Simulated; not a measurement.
# K2CdSe2O6, PBE: a self-consistent calculation at fixed positions

Program: an electronic-structure code (development build), plane waves with its own PAW datasets. The cell is disordered. It was generated, and needn't be a real material.

## Input

Lengths are in Å, energies in eV and positions fractional. Keys for the starting density, mixing and convergence are left out.

```yaml
crystal:
  lattice:
    - [5.559163, -0.060831, 0.165076]
    - [0.025545, 5.507209, 0.436788]
    - [0.465166, 0.56205, 6.542427]
  atoms:
    - { symbol: K, position: [0.105211, 0.788329, 0.033248] }
    - { symbol: K, position: [0.64429, 0.585894, 0.726771] }
    - { symbol: Cd, position: [0.522451, 0.944134, 0.318806] }
    - { symbol: Se, position: [0.844393, 0.141282, 0.539089] }
    - { symbol: Se, position: [0.620865, 0.051314, 0.91314] }
    - { symbol: O, position: [0.353282, 0.059342, 0.659507] }
    - { symbol: O, position: [0.156676, 0.624619, 0.648977] }
    - { symbol: O, position: [0.328542, 0.260076, 0.098305] }
    - { symbol: O, position: [0.105303, 0.881597, 0.435422] }
    - { symbol: O, position: [0.700188, 0.482724, 0.207935] }
    - { symbol: O, position: [0.244889, 0.253493, 0.404931] }
kpoints:
  mp_grid: { grid: [3, 4, 3], shift: [0.0, 0.0, 0.0] }
magnetization:
  spin_polarized: false
scf:
  occupations: { method: fermi_dirac }
  lower_state_search: "off"
hamiltonian:
  pseudopotentials: { kind: paw }
  xc: pbe
basis:
  ecutwfc: 420
```

## Result

- Free energy: -25654.2559 eV per cell, -2332.2051 eV per atom (its zero depends on the PAW datasets)
- Energy extrapolated to zero smearing: -25654.0715 eV per cell
- Valence electrons: 106
- k-points at the start of the run: 19
- Spin: not polarised

Electrons near each atom are the smooth valence density's integral over a sphere (radii in Å: K 1.40, Cd 1.40, Se 1.40, O 0.95). The spheres may overlap, only waves up to 11 Å⁻¹ are summed, and the values aren't ionic charges.

| Atom | Electrons |
|---|---|
| K 1 | 7.86 |
| K 2 | 7.90 |
| Cd 3 | 18.60 |
| Se 4 | 14.68 |
| Se 5 | 14.86 |
| O 6 | 5.30 |
| O 7 | 5.27 |
| O 8 | 5.30 |
| O 9 | 5.34 |
| O 10 | 5.25 |
| O 11 | 5.23 |

Long-wave Fourier components of the smooth valence density, as its integral over the cell times exp(-iG·r), in electrons:

| h k l | d, Å | Re | Im |
|---|---|---|---|
| 0 0 1 | 6.460 | -12.9 | -4.21 |
| 1 0 0 | 5.533 | -18.4 | 7.47 |
| 0 1 0 | 5.449 | 32.8 | -4.45 |
| 0 1 1 | 4.552 | -5.68 | -1.26 |
| 1 0 1 | 4.430 | -15.1 | 8.49 |
| 1 0 -1 | 4.007 | -3.13 | -5.90 |
| 1 -1 0 | 3.923 | -20.3 | 1.11 |
| 0 1 -1 | 3.862 | -7.63 | 10.5 |
| 1 1 0 | 3.843 | -8.58 | 7.29 |
| 1 1 1 | 3.613 | -13.8 | 24.2 |
| 1 -1 -1 | 3.426 | 1.70 | -10.9 |
| 1 -1 1 | 3.285 | -3.05 | -11.1 |
| 0 0 2 | 3.230 | 4.69 | 3.97 |
| 1 1 -1 | 3.061 | -0.82 | 0.86 |

This state isn't known to be the ground state.
